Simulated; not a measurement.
# BaBi2As2, a composed functional: a self-consistent calculation at fixed positions

Program: an electronic-structure code (development build), plane waves with its own PAW datasets. The cell is a known structure type with other elements put in, then strained and with its atoms displaced. It was generated, and needn't be a real material.

## Input

Lengths are in Å, energies in eV and positions fractional. Keys for the starting density, mixing and convergence are left out.

```yaml
crystal:
  lattice:
    - [-0.006966, 4.941124, 0.02594]
    - [4.88363, -0.006966, 0.011919]
    - [2.424261, 2.436455, -5.813321]
  atoms:
    - { symbol: Ba, position: [0.981325, 0.02771, 0.996781] }
    - { symbol: Bi, position: [0.753683, 0.242973, 0.519208] }
    - { symbol: Bi, position: [0.294303, 0.74893, 0.520146] }
    - { symbol: As, position: [0.383247, 0.350953, 0.23207] }
    - { symbol: As, position: [0.615428, 0.661, 0.7635] }
kpoints:
  mp_grid: { grid: [2, 2, 2], shift: [0, 0, 0] }
magnetization:
  spin_polarized: false
scf:
  occupations: { method: fermi_dirac }
hamiltonian:
  pseudopotentials: { kind: paw }
  xc:
    exchange: hjs_pbesol
    correlation: pbesol
    exx: { coeff: 0.151, omega: 0.279 }
basis:
  ecutwfc: 420
```

## Result

The hybrid ran on the mesh above. Its free energy and density were then corrected to a 4×4×3 mesh, by adding the change that a PBEsol run showed between the two meshes.

- Free energy: -40058.4044 eV per cell, -8011.6809 eV per atom (its zero depends on the PAW datasets)
- Valence electrons: 70
- k-points at the start of the run: 8
- Spin: not polarised

Electrons near each atom are the smooth valence density's integral over a sphere (radii in Å: Ba 1.40, Bi 1.40, As 1.40). The spheres may overlap, only waves up to 11 Å⁻¹ are summed, and the values aren't ionic charges.

| Atom | Electrons |
|---|---|
| Ba 1 | 7.35 |
| Bi 2 | 12.89 |
| Bi 3 | 12.93 |
| As 4 | 13.93 |
| As 5 | 14.10 |

Long-wave Fourier components of the smooth valence density, as its integral over the cell times exp(-iG·r), in electrons:

| h k l | d, Å | Re | Im |
|---|---|---|---|
| 0 0 1 | 5.832 | -14.8 | 3.22 |
| 1 0 0 | 4.567 | -15.4 | 1.03 |
| 1 0 1 | 4.532 | -9.65 | -0.25 |
| 0 1 0 | 4.513 | -7.69 | -0.51 |
| 0 1 1 | 4.497 | -16.3 | -0.34 |
| 1 -1 0 | 3.478 | 7.59 | 5.33 |
| 1 1 1 | 3.468 | 8.21 | 3.87 |
| 1 0 -1 | 3.071 | 17.5 | 0.10 |
| 0 1 -1 | 3.049 | 18.8 | -1.54 |
| 1 0 2 | 3.040 | 13.6 | 1.69 |
| 0 1 2 | 3.034 | 11.6 | -0.62 |
| 1 1 0 | 2.995 | 16.1 | -2.07 |
| 1 -1 -1 | 2.993 | 25.6 | 0.26 |
| 1 -1 1 | 2.982 | 15.1 | -3.73 |

This state isn't known to be the ground state.
